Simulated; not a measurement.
# Sn2Br2Ni3, PBEsol with spin-orbit coupling: a self-consistent calculation at fixed positions

Program: an electronic-structure code (development build), plane waves with its own PAW datasets. The cell is a known structure type with other elements put in, then strained and with its atoms displaced. It was generated, and needn't be a real material.

## Input

Lengths are in Å, energies in eV and positions fractional. Keys for the starting density, mixing and convergence are left out.

```yaml
crystal:
  lattice:
    - [2.805052, 1.492576, 4.580001]
    - [-3.07851, 1.568231, 4.722716]
    - [-0.07121, -3.493694, 4.806588]
  atoms:
    - { symbol: Sn, position: [0.488626, 0.471902, 0.518464] }
    - { symbol: Br, position: [0.212167, 0.219883, 0.192172] }
    - { symbol: Br, position: [0.782938, 0.742848, 0.796894] }
    - { symbol: Ni, position: [0.503896, 0.502022, 0.998497] }
    - { symbol: Ni, position: [0.009291, 0.516056, 0.485174] }
    - { symbol: Ni, position: [0.514156, 0.995705, 0.499482] }
    - { symbol: Sn, position: [0.958817, 0.038163, 0.005754] }
kpoints:
  mp_grid: { grid: [4, 4, 4], shift: [0.0, 0.5, 0.5] }
magnetization:
  noncollinear: true
  spin_orbit: true
scf:
  occupations: { method: cold, width: 0.1605 }
hamiltonian:
  pseudopotentials: { kind: paw_fr }
  xc: pbesol
basis:
  ecutwfc: 420
```

## Result

- Free energy: -34792.5346 eV per cell, -4970.3621 eV per atom (its zero depends on the PAW datasets)
- Energy extrapolated to zero smearing: -34792.5325 eV per cell
- Valence electrons: 96
- k-points at the start of the run: 32
- Spin: spinor wavefunctions, with every site's spin moment under 0.01 μB

Electrons near each atom are the smooth valence density's integral over a sphere (radii in Å: Sn 1.40, Br 1.40, Ni 1.38). The spheres may overlap, only waves up to 11 Å⁻¹ are summed, and the values aren't ionic charges.

| Atom | Electrons |
|---|---|
| Sn 1 | 12.12 |
| Br 2 | 6.18 |
| Br 3 | 6.45 |
| Ni 4 | 17.91 |
| Ni 5 | 17.55 |
| Ni 6 | 17.50 |
| Sn 7 | 12.15 |

Long-wave Fourier components of the smooth valence density, as its integral over the cell times exp(-iG·r), in electrons:

| h k l | d, Å | Re | Im |
|---|---|---|---|
| 0 1 0 | 4.841 | -15.4 | -2.21 |
| 0 0 1 | 4.821 | -12.7 | -0.43 |
| 1 1 1 | 4.692 | 42.3 | -4.99 |
| 1 0 0 | 4.613 | -14.0 | 2.88 |
| 0 1 1 | 4.231 | -3.25 | -3.93 |
| 1 0 1 | 4.125 | -2.64 | -0.19 |
| 1 1 0 | 3.969 | -3.20 | 4.37 |
| 1 1 2 | 2.969 | 5.60 | 0.53 |
| 0 1 -1 | 2.942 | 6.79 | -1.47 |
| 1 -1 0 | 2.938 | 6.74 | 3.23 |
| 1 2 1 | 2.918 | 5.78 | 3.90 |
| 1 0 -1 | 2.872 | 6.91 | 4.85 |
| 2 1 1 | 2.785 | 4.79 | 5.02 |
| 0 2 1 | 2.548 | -14.8 | -5.03 |

This state isn't known to be the ground state.
